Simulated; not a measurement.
# La2Au2Ge2, PBE: a self-consistent calculation at fixed positions

Program: an electronic-structure code (development build), plane waves with its own PAW datasets. The cell is strained, with displaced atoms. It was generated, and needn't be a real material.

## Input

Lengths are in Å, energies in eV and positions fractional. Keys for the starting density, mixing and convergence are left out.

```yaml
crystal:
  lattice:
    - [4.370651, -0.0414, -0.084377]
    - [-2.221179, 3.791902, 0.005053]
    - [-0.154316, -0.078424, 8.124446]
  atoms:
    - { symbol: La, position: [0.979843, 0.014424, 0.041424] }
    - { symbol: La, position: [0.961257, 0.014668, 0.516784] }
    - { symbol: Au, position: [0.288752, 0.637522, 0.279934] }
    - { symbol: Au, position: [0.586675, 0.276029, 0.756256] }
    - { symbol: Ge, position: [0.432761, 0.704872, 0.779937] }
    - { symbol: Ge, position: [0.769962, 0.340996, 0.238756] }
kpoints:
  mp_grid: { grid: [5, 5, 3], shift: [0.0, 0.5, 0.5] }
magnetization:
  spin_polarized: false
scf:
  occupations: { method: gaussian, width: 0.0354 }
  lower_state_search: "off"
hamiltonian:
  pseudopotentials: { kind: paw }
  xc: pbe
basis:
  ecutwfc: 420
```

## Result

- Free energy: -47388.9048 eV per cell, -7898.1508 eV per atom (its zero depends on the PAW datasets)
- Energy extrapolated to zero smearing: -47388.9038 eV per cell
- Valence electrons: 88
- k-points at the start of the run: 38
- Spin: not polarised

Electrons near each atom are the smooth valence density's integral over a sphere (radii in Å: La 1.40, Au 1.40, Ge 1.40). The spheres may overlap, only waves up to 11 Å⁻¹ are summed, and the values aren't ionic charges.

| Atom | Electrons |
|---|---|
| La 1 | 8.35 |
| La 2 | 8.25 |
| Au 3 | 18.46 |
| Au 4 | 18.19 |
| Ge 5 | 13.51 |
| Ge 6 | 14.23 |

Long-wave Fourier components of the smooth valence density, as the integral over the cell of the density times exp(-iG·r), in electrons:

| h k l | d, Å | Re | Im |
|---|---|---|---|
| 0 0 1 | 8.119 | 0.55 | -1.31 |
| 0 0 2 | 4.059 | -38.2 | 4.63 |
| 1 -1 0 | 3.812 | -13.9 | 7.67 |
| 0 1 0 | 3.770 | -9.11 | -2.88 |
| 1 0 0 | 3.748 | -12.8 | 2.18 |
| 1 -1 -1 | 3.482 | -7.74 | -11.3 |
| 1 0 -1 | 3.460 | 3.03 | 21.6 |
| 0 1 -1 | 3.446 | -3.43 | -9.33 |
| 1 -1 1 | 3.420 | 8.20 | 8.40 |
| 0 1 1 | 3.393 | 4.15 | 7.11 |
| 1 0 1 | 3.348 | -5.90 | -17.2 |
| 1 0 -2 | 2.815 | 18.3 | 7.31 |
| 1 -1 -2 | 2.812 | 31.6 | 3.41 |
| 0 1 -2 | 2.791 | 29.0 | 7.38 |

This state isn't known to be the ground state.
